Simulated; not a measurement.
# Ge2CaRh2, HSE06 with spin-orbit coupling: a self-consistent calculation at fixed positions

Program: an electronic-structure code (development build), plane waves with its own PAW datasets. The cell is a known structure type with other elements put in, at an estimated volume. It was generated, and needn't be a real material.

## Input

Lengths are in Å, energies in eV and positions fractional. Keys for the starting density, mixing and convergence are left out.

```yaml
crystal:
  lattice:
    - [0.0, 4.079582, 0.0]
    - [4.079582, 0.0, 0.0]
    - [2.039791, 2.039791, -5.006528]
  atoms:
    - { symbol: Ge, position: [0.362, 0.362, 0.276] }
    - { symbol: Ge, position: [0.638, 0.638, 0.724] }
    - { symbol: Ca, position: [0.0, 0.0, 0.0] }
    - { symbol: Rh, position: [0.75, 0.25, 0.5] }
    - { symbol: Rh, position: [0.25, 0.75, 0.5] }
kpoints:
  mp_grid: { grid: [3, 3, 2], shift: [0, 0, 0] }
magnetization:
  noncollinear: true
  spin_orbit: true
scf:
  occupations: { method: fermi_dirac }
hamiltonian:
  pseudopotentials: { kind: paw_fr }
  xc: hse06
basis:
  ecutwfc: 420
```

## Result

The hybrid ran on the mesh above. Its free energy and density were then corrected to a 5×5×4 mesh, by adding the change that a PBE run showed between the two meshes.

- Free energy: -23219.5462 eV per cell, -4643.9092 eV per atom (its zero depends on the PAW datasets)
- Valence electrons: 72
- k-points at the start of the run: 8
- Spin: spinor wavefunctions, with every site's spin moment under 0.01 μB

Electrons near each atom are the smooth valence density's integral over a sphere (radii in Å: Ge 1.40, Ca 1.40, Rh 1.40). The spheres may overlap, only waves up to 11 Å⁻¹ are summed, and the values aren't ionic charges.

| Atom | Electrons |
|---|---|
| Ge 1 | 13.67 |
| Ge 2 | 13.67 |
| Ca 3 | 8.52 |
| Rh 4 | 16.75 |
| Rh 5 | 16.75 |

Long-wave Fourier components of the smooth valence density, as its integral over the cell times exp(-iG·r), in electrons:

| h k l | d, Å | Re | Im |
|---|---|---|---|
| 0 0 1 | 5.006 | -24.7 | 0.00 |
| 0 1 0 | 3.778 | -7.39 | 0.00 |
| 0 1 1 | 3.778 | -7.40 | 0.00 |
| 1 0 0 | 3.778 | -7.39 | 0.00 |
| 1 0 1 | 3.778 | -7.40 | 0.00 |
| 1 1 1 | 2.885 | 3.48 | 0.00 |
| 1 -1 0 | 2.885 | 3.48 | 0.00 |
| 0 1 2 | 2.583 | 20.0 | 0.00 |
| 0 1 -1 | 2.583 | 20.0 | 0.00 |
| 1 0 2 | 2.583 | 20.0 | 0.00 |
| 1 0 -1 | 2.583 | 20.0 | 0.00 |
| 0 0 2 | 2.503 | 6.10 | 0.00 |
| 1 1 0 | 2.499 | 19.8 | 0.00 |
| 1 1 2 | 2.499 | 19.9 | 0.00 |

This state isn't known to be the ground state.
